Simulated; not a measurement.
# Ni7Ca3Si2, r2SCAN +U: a self-consistent calculation at fixed positions

Program: an electronic-structure code (development build), plane waves with its own PAW datasets. The cell is a known structure type with other elements put in, at an estimated volume. It was generated, and needn't be a real material.

## Input

Lengths are in Å, energies in eV and positions fractional. Keys for the starting density, mixing and convergence are left out.

```yaml
crystal:
  lattice:
    - [5.310475, 0.0, 0.0]
    - [-2.655238, 4.599014, 0.0]
    - [-2.655238, 1.533005, 7.35695]
  atoms:
    - { symbol: Ni, position: [0.0, 0.0, 0.0] }
    - { symbol: Ca, position: [0.5, 0.5, 0.5] }
    - { symbol: Ni, position: [0.93894, 0.06106, 0.30558] }
    - { symbol: Ni, position: [0.93894, 0.5723, 0.30558] }
    - { symbol: Ni, position: [0.4277, 0.06106, 0.30558] }
    - { symbol: Ni, position: [0.06106, 0.93894, 0.69442] }
    - { symbol: Ni, position: [0.5723, 0.93894, 0.69442] }
    - { symbol: Ni, position: [0.06106, 0.4277, 0.69442] }
    - { symbol: Si, position: [0.169, 0.831, 0.507] }
    - { symbol: Si, position: [0.831, 0.169, 0.493] }
    - { symbol: Ca, position: [0.3551, 0.6449, 0.0653] }
    - { symbol: Ca, position: [0.6449, 0.3551, 0.9347] }
kpoints:
  mp_grid: { grid: [4, 4, 3], shift: [0.5, 0.5, 0.0] }
magnetization:
  spin_polarized: false
scf:
  occupations: { method: fermi_dirac }
  lower_state_search: "off"
hamiltonian:
  pseudopotentials: { kind: paw }
  xc: r2scan
  hubbard:
    projectors: all-electron-ortho-atomic
    sites: [{ species: Ni, l: d, u: 5.33, j: 0.72 }]
basis:
  ecutwfc: 500
```

## Result

- Free energy: -47649.6093 eV per cell, -3970.8008 eV per atom (its zero depends on the PAW datasets)
- Energy extrapolated to zero smearing: -47649.5352 eV per cell
- Valence electrons: 164
- k-points at the start of the run: 16
- Spin: not polarised

Electrons near each atom are the smooth valence density's integral over a sphere (radii in Å: Ni 1.38, Ca 1.40, Si 1.40). The spheres may overlap, only waves up to 11 Å⁻¹ are summed, and the values aren't ionic charges.

| Atom | Electrons |
|---|---|
| Ni 1 | 17.51 |
| Ca 2 | 8.66 |
| Ni 3 | 18.16 |
| Ni 4 | 18.16 |
| Ni 5 | 18.16 |
| Ni 6 | 18.16 |
| Ni 7 | 18.16 |
| Ni 8 | 18.16 |
| Si 9 | 5.00 |
| Si 10 | 5.00 |
| Ca 11 | 8.52 |
| Ca 12 | 8.52 |

Eigenvalues of the Hubbard occupation matrices (for one spin):

- Ni 1 3d: 0.87 0.88 0.94 0.95 0.95
- Ni 3 3d: 0.88 0.89 0.91 0.94 0.95
- Ni 4 3d: 0.88 0.89 0.91 0.94 0.95
- Ni 5 3d: 0.88 0.89 0.91 0.94 0.95
- Ni 6 3d: 0.88 0.89 0.91 0.94 0.95
- Ni 7 3d: 0.88 0.89 0.91 0.94 0.95
- Ni 8 3d: 0.88 0.89 0.91 0.94 0.95

Long-wave Fourier components of the smooth valence density, as its integral over the cell times exp(-iG·r), in electrons:

| h k l | d, Å | Re | Im |
|---|---|---|---|
| 0 0 1 | 7.357 | -17.3 | 0.00 |
| 1 -1 -1 | 4.502 | 32.1 | 0.00 |
| 0 1 0 | 4.502 | 32.1 | 0.00 |
| 1 0 0 | 4.502 | 32.1 | 0.00 |
| 1 0 -1 | 4.245 | -2.34 | 0.00 |
| 1 -1 0 | 4.245 | -2.37 | 0.00 |
| 0 1 1 | 4.245 | -2.34 | 0.00 |
| 0 0 2 | 3.679 | -34.8 | 0.00 |
| 0 1 -1 | 3.533 | 7.55 | 0.00 |
| 1 0 1 | 3.533 | 7.55 | 0.00 |
| 1 -1 -2 | 3.533 | 7.54 | 0.00 |
| 1 0 -2 | 3.185 | -3.45 | 0.00 |
| 1 -1 1 | 3.185 | -3.46 | 0.00 |
| 0 1 2 | 3.185 | -3.45 | 0.00 |

This state isn't known to be the ground state.
